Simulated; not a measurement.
# HfGeB2O6, r2SCAN: a self-consistent calculation at fixed positions

Program: an electronic-structure code (development build), plane waves with its own PAW datasets. The cell is a known structure type with other elements put in, then strained and with its atoms displaced. It was generated, and needn't be a real material.

## Input

Lengths are in Å, energies in eV and positions fractional. Keys for the starting density, mixing and convergence are left out.

```yaml
crystal:
  lattice:
    - [4.850832, 0.012475, -0.040643]
    - [-2.414612, 4.178569, 0.059469]
    - [-0.050787, -2.741392, 5.106825]
  atoms:
    - { symbol: Hf, position: [0.979114, 0.980574, 0.990797] }
    - { symbol: Ge, position: [0.531192, 0.036869, 0.5066] }
    - { symbol: B, position: [0.20214, 0.46342, 0.701467] }
    - { symbol: B, position: [0.757265, 0.542649, 0.276184] }
    - { symbol: O, position: [0.563052, 0.520889, 0.76708] }
    - { symbol: O, position: [0.255256, 0.817319, 0.72529] }
    - { symbol: O, position: [0.907793, 0.179761, 0.701297] }
    - { symbol: O, position: [0.477723, 0.50796, 0.250553] }
    - { symbol: O, position: [0.697774, 0.200578, 0.261491] }
    - { symbol: O, position: [0.045278, 0.792404, 0.258892] }
kpoints:
  mp_grid: { grid: [5, 5, 4], shift: [0.5, 0.0, 0.5] }
magnetization:
  spin_polarized: false
scf:
  occupations: { method: fermi_dirac }
  lower_state_search: "off"
hamiltonian:
  pseudopotentials: { kind: paw }
  xc: r2scan
basis:
  ecutwfc: 500
```

## Result

- Free energy: -23765.1366 eV per cell, -2376.5137 eV per atom (its zero depends on the PAW datasets)
- Energy extrapolated to zero smearing: -23765.1175 eV per cell
- Valence electrons: 82
- k-points at the start of the run: 50
- Spin: not polarised

Electrons near each atom are the smooth valence density's integral over a sphere (radii in Å: Hf 1.40, Ge 1.40, B 1.15, O 0.95). The spheres may overlap, only waves up to 11 Å⁻¹ are summed, and the values aren't ionic charges.

| Atom | Electrons |
|---|---|
| Hf 1 | 23.97 |
| Ge 2 | 13.79 |
| B 3 | 3.81 |
| B 4 | 5.46 |
| O 5 | 5.81 |
| O 6 | 5.79 |
| O 7 | 5.97 |
| O 8 | 5.99 |
| O 9 | 5.86 |
| O 10 | 5.93 |

Long-wave Fourier components of the smooth valence density, as its integral over the cell times exp(-iG·r), in electrons:

| h k l | d, Å | Re | Im |
|---|---|---|---|
| 0 0 1 | 5.132 | 6.47 | 1.19 |
| 1 -1 0 | 4.065 | 8.74 | -2.82 |
| 1 0 0 | 4.052 | 7.23 | 7.22 |
| 0 1 -1 | 4.019 | 8.10 | 2.80 |
| 0 1 0 | 3.706 | 23.7 | 1.15 |
| 1 0 -1 | 3.699 | 21.9 | -1.45 |
| 1 -1 1 | 3.641 | 23.0 | -0.69 |
| 1 -1 -1 | 2.868 | 34.6 | -0.57 |
| 1 0 1 | 2.832 | 28.2 | 2.23 |
| 0 1 -2 | 2.806 | 31.6 | -0.72 |
| 0 0 2 | 2.566 | -0.50 | -0.72 |
| 0 1 1 | 2.503 | 5.61 | 6.84 |
| 1 0 -2 | 2.491 | 10.0 | 1.98 |
| 1 -1 2 | 2.452 | 9.47 | 6.48 |

This state isn't known to be the ground state.
